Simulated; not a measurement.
# I4Ba4H4, PBE: a self-consistent calculation at fixed positions

Program: an electronic-structure code (development build), plane waves with its own PAW datasets. The cell is strained, with displaced atoms. It was generated, and needn't be a real material.

## Input

Lengths are in Å, energies in eV and positions fractional. Keys for the starting density, mixing and convergence are left out.

```yaml
crystal:
  lattice:
    - [4.687217, 0.106253, -7.634674]
    - [0.032699, 4.676064, -0.044747]
    - [4.774997, -0.040855, 7.688076]
  atoms:
    - { symbol: I, position: [0.287163, 0.264431, 0.931528] }
    - { symbol: I, position: [0.76461, 0.190099, 0.471117] }
    - { symbol: I, position: [0.193371, 0.735433, 0.534213] }
    - { symbol: I, position: [0.694771, 0.763949, 0.036981] }
    - { symbol: Ba, position: [0.982315, 0.304007, 0.161752] }
    - { symbol: Ba, position: [0.531433, 0.214323, 0.714061] }
    - { symbol: Ba, position: [0.437654, 0.771441, 0.286056] }
    - { symbol: Ba, position: [0.969075, 0.789858, 0.80134] }
    - { symbol: H, position: [0.416969, 0.313119, 0.423068] }
    - { symbol: H, position: [0.860328, 0.234308, 0.89505] }
    - { symbol: H, position: [0.152795, 0.754954, 0.143983] }
    - { symbol: H, position: [0.638831, 0.759228, 0.623241] }
kpoints:
  mp_grid: { grid: [3, 4, 3], shift: [0.5, 0.5, 0.5] }
magnetization:
  spin_polarized: false
scf:
  occupations: { method: fermi_dirac }
  lower_state_search: "off"
hamiltonian:
  pseudopotentials: { kind: paw }
  xc: pbe
basis:
  ecutwfc: 420
```

## Result

- Free energy: -53926.2985 eV per cell, -4493.8582 eV per atom (its zero depends on the PAW datasets)
- Energy extrapolated to zero smearing: -53926.2985 eV per cell
- Valence electrons: 112
- k-points at the start of the run: 18
- Spin: not polarised

Electrons near each atom are the smooth valence density's integral over a sphere (radii in Å: I 1.40, Ba 1.40, H 0.66). The spheres may overlap, only waves up to 11 Å⁻¹ are summed, and the values aren't ionic charges.

| Atom | Electrons |
|---|---|
| I 1 | 15.16 |
| I 2 | 15.16 |
| I 3 | 15.13 |
| I 4 | 15.19 |
| Ba 5 | 7.40 |
| Ba 6 | 7.37 |
| Ba 7 | 7.37 |
| Ba 8 | 7.36 |
| H 9 | 0.64 |
| H 10 | 0.68 |
| H 11 | 0.66 |
| H 12 | 0.63 |

Long-wave Fourier components of the smooth valence density, as its integral over the cell times exp(-iG·r), in electrons:

| h k l | d, Å | Re | Im |
|---|---|---|---|
| 0 0 1 | 8.092 | 1.66 | 4.36 |
| 1 0 0 | 8.008 | -1.82 | 1.59 |
| 1 0 -1 | 7.660 | -11.0 | 0.04 |
| 1 0 1 | 4.731 | 4.34 | 1.12 |
| 0 1 0 | 4.675 | 5.15 | 1.22 |
| 1 0 -2 | 4.516 | -4.77 | 7.10 |
| 2 0 -1 | 4.472 | 1.00 | 5.43 |
| 1 1 0 | 4.077 | 0.37 | 10.5 |
| 0 1 1 | 4.051 | 0.72 | 0.65 |
| 0 0 2 | 4.046 | 27.2 | 1.45 |
| 0 1 -1 | 4.045 | -8.55 | -2.60 |
| 1 1 -1 | 4.025 | -23.9 | -7.17 |
| 2 0 0 | 4.004 | -24.4 | -3.54 |
| 1 -1 0 | 3.999 | -4.25 | 5.76 |

This state isn't known to be the ground state.
